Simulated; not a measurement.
# C3I6, a composed functional: a self-consistent calculation at fixed positions

Program: an electronic-structure code (development build), plane waves with its own PAW datasets. The system is an isolated atom, molecule or cluster in a periodic box.

## Input

Lengths are in Å, energies in eV and positions fractional. Keys for the starting density, mixing and convergence are left out.

```yaml
crystal:
  lattice:
    - [12.030597, 0.0, 0.0]
    - [0.0, 12.256068, 0.0]
    - [0.0, 0.0, 12.195741]
  atoms:
    - { symbol: C, position: [0.457237948, 0.536700777, 0.503116858] }
    - { symbol: C, position: [0.423256764, 0.467373356, 0.422781255] }
    - { symbol: C, position: [0.534321101, 0.501334128, 0.596696201] }
    - { symbol: I, position: [0.401104331, 0.7016148, 0.497103852] }
    - { symbol: I, position: [0.465496467, 0.2983852, 0.412142432] }
    - { symbol: I, position: [0.303977377, 0.523867013, 0.299861179] }
    - { symbol: I, position: [0.696022623, 0.451347278, 0.532191276] }
    - { symbol: I, position: [0.476453202, 0.382638328, 0.699077103] }
    - { symbol: I, position: [0.576724453, 0.637388022, 0.700138821] }
kpoints:
  mp_grid: { grid: [1, 1, 1], shift: [0.0, 0.0, 0.0] }
magnetization:
  spin_polarized: false
scf:
  occupations: { method: gaussian, width: 0.0534 }
  lower_state_search: "off"
hamiltonian:
  pseudopotentials: { kind: paw }
  xc: { exchange: { slater: 0.38, rpbe: 0.62 }, correlation: pbe }
basis:
  ecutwfc: 420
```

## Result

- Free energy: -45348.7134 eV per cell, -5038.7459 eV per atom (its zero depends on the PAW datasets)
- Energy extrapolated to zero smearing: -45348.7134 eV per cell
- Valence electrons: 114
- k-points at the start of the run: 1
- Spin: not polarised

Electrons near each atom are the smooth valence density's integral over a sphere (radii in Å: C 1.06, I 1.40). The spheres may overlap, only waves up to 11 Å⁻¹ are summed, and the values aren't ionic charges.

| Atom | Electrons |
|---|---|
| C 1 | 4.32 |
| C 2 | 4.04 |
| C 3 | 3.98 |
| I 4 | 15.12 |
| I 5 | 15.09 |
| I 6 | 15.07 |
| I 7 | 15.11 |
| I 8 | 15.21 |
| I 9 | 15.14 |

Long-wave Fourier components of the smooth valence density, as its integral over the cell times exp(-iG·r), in electrons:

| h k l | d, Å | Re | Im |
|---|---|---|---|
| 0 1 0 | 12.256 | -75.9 | -0.90 |
| 0 0 1 | 12.196 | -71.9 | 10.4 |
| 1 0 0 | 12.031 | -81.6 | -9.78 |
| 0 1 1 | 8.645 | 38.8 | -5.90 |
| 0 1 -1 | 8.645 | 51.2 | 8.07 |
| 1 1 0 | 8.585 | 54.6 | 5.99 |
| 1 -1 0 | 8.585 | 44.7 | 0.18 |
| 1 0 1 | 8.565 | 26.2 | -14.0 |
| 1 0 -1 | 8.565 | 76.3 | 18.8 |
| 1 1 1 | 7.020 | -9.88 | 10.6 |
| 1 1 -1 | 7.020 | -64.7 | -3.98 |
| 1 -1 1 | 7.020 | -6.36 | 25.2 |
| 1 -1 -1 | 7.020 | -34.6 | -13.2 |
| 0 2 0 | 6.128 | 10.7 | 3.96 |

This state isn't known to be the ground state.
